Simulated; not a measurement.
# Ba2Zn2P2F2, RPBE: a self-consistent calculation at fixed positions

Program: an electronic-structure code (development build), plane waves with its own PAW datasets. The cell is strained, with displaced atoms. It was generated, and needn't be a real material.

## Input

Lengths are in Å, energies in eV and positions fractional. Keys for the starting density, mixing and convergence are left out.

```yaml
crystal:
  lattice:
    - [3.994822, -0.038109, 0.002362]
    - [-0.038109, 4.059448, 0.007596]
    - [0.005375, 0.017283, 9.22851]
  atoms:
    - { symbol: Ba, position: [0.317295, 0.257053, 0.321294] }
    - { symbol: Ba, position: [0.744543, 0.720663, 0.692137] }
    - { symbol: Zn, position: [0.228101, 0.802264, 0.009106] }
    - { symbol: Zn, position: [0.784528, 0.306366, 0.967759] }
    - { symbol: P, position: [0.739618, 0.708532, 0.132433] }
    - { symbol: P, position: [0.236131, 0.216464, 0.849133] }
    - { symbol: F, position: [0.260794, 0.710229, 0.481855] }
    - { symbol: F, position: [0.683794, 0.262278, 0.497931] }
kpoints:
  mp_grid: { grid: [5, 5, 2], shift: [0.5, 0.0, 0.0] }
magnetization:
  spin_polarized: false
scf:
  occupations: { method: fermi_dirac }
  lower_state_search: "off"
hamiltonian:
  pseudopotentials: { kind: paw }
  xc: rpbe
basis:
  ecutwfc: 420
```

## Result

- Free energy: -21713.1430 eV per cell, -2714.1429 eV per atom (its zero depends on the PAW datasets)
- Energy extrapolated to zero smearing: -21713.1417 eV per cell
- Valence electrons: 68
- k-points at the start of the run: 26
- Spin: not polarised

Electrons near each atom are the smooth valence density's integral over a sphere (radii in Å: Ba 1.40, Zn 1.40, P 1.39, F 0.96). The spheres may overlap, only waves up to 11 Å⁻¹ are summed, and the values aren't ionic charges.

| Atom | Electrons |
|---|---|
| Ba 1 | 7.53 |
| Ba 2 | 7.42 |
| Zn 3 | 11.68 |
| Zn 4 | 11.76 |
| P 5 | 4.80 |
| P 6 | 4.92 |
| F 7 | 6.74 |
| F 8 | 6.77 |

Long-wave Fourier components of the smooth valence density, as its integral over the cell times exp(-iG·r), in electrons:

| h k l | d, Å | Re | Im |
|---|---|---|---|
| 0 0 1 | 9.229 | 7.77 | 1.37 |
| 0 0 2 | 4.614 | 22.2 | 5.00 |
| 0 1 0 | 4.059 | -3.62 | -0.23 |
| 1 0 0 | 3.994 | -1.81 | -0.26 |
| 0 1 1 | 3.721 | 0.25 | 0.81 |
| 0 1 -1 | 3.710 | 3.84 | 1.35 |
| 1 0 1 | 3.667 | -0.13 | 2.98 |
| 1 0 -1 | 3.664 | 14.1 | -1.70 |
| 0 0 3 | 3.076 | 7.69 | -0.15 |
| 0 1 2 | 3.053 | 10.4 | -0.13 |
| 0 1 -2 | 3.042 | -12.9 | 1.09 |
| 1 0 2 | 3.022 | 6.55 | -1.49 |
| 1 0 -2 | 3.018 | -4.21 | -0.93 |
| 1 -1 0 | 2.874 | -15.9 | -7.94 |

This state isn't known to be the ground state.
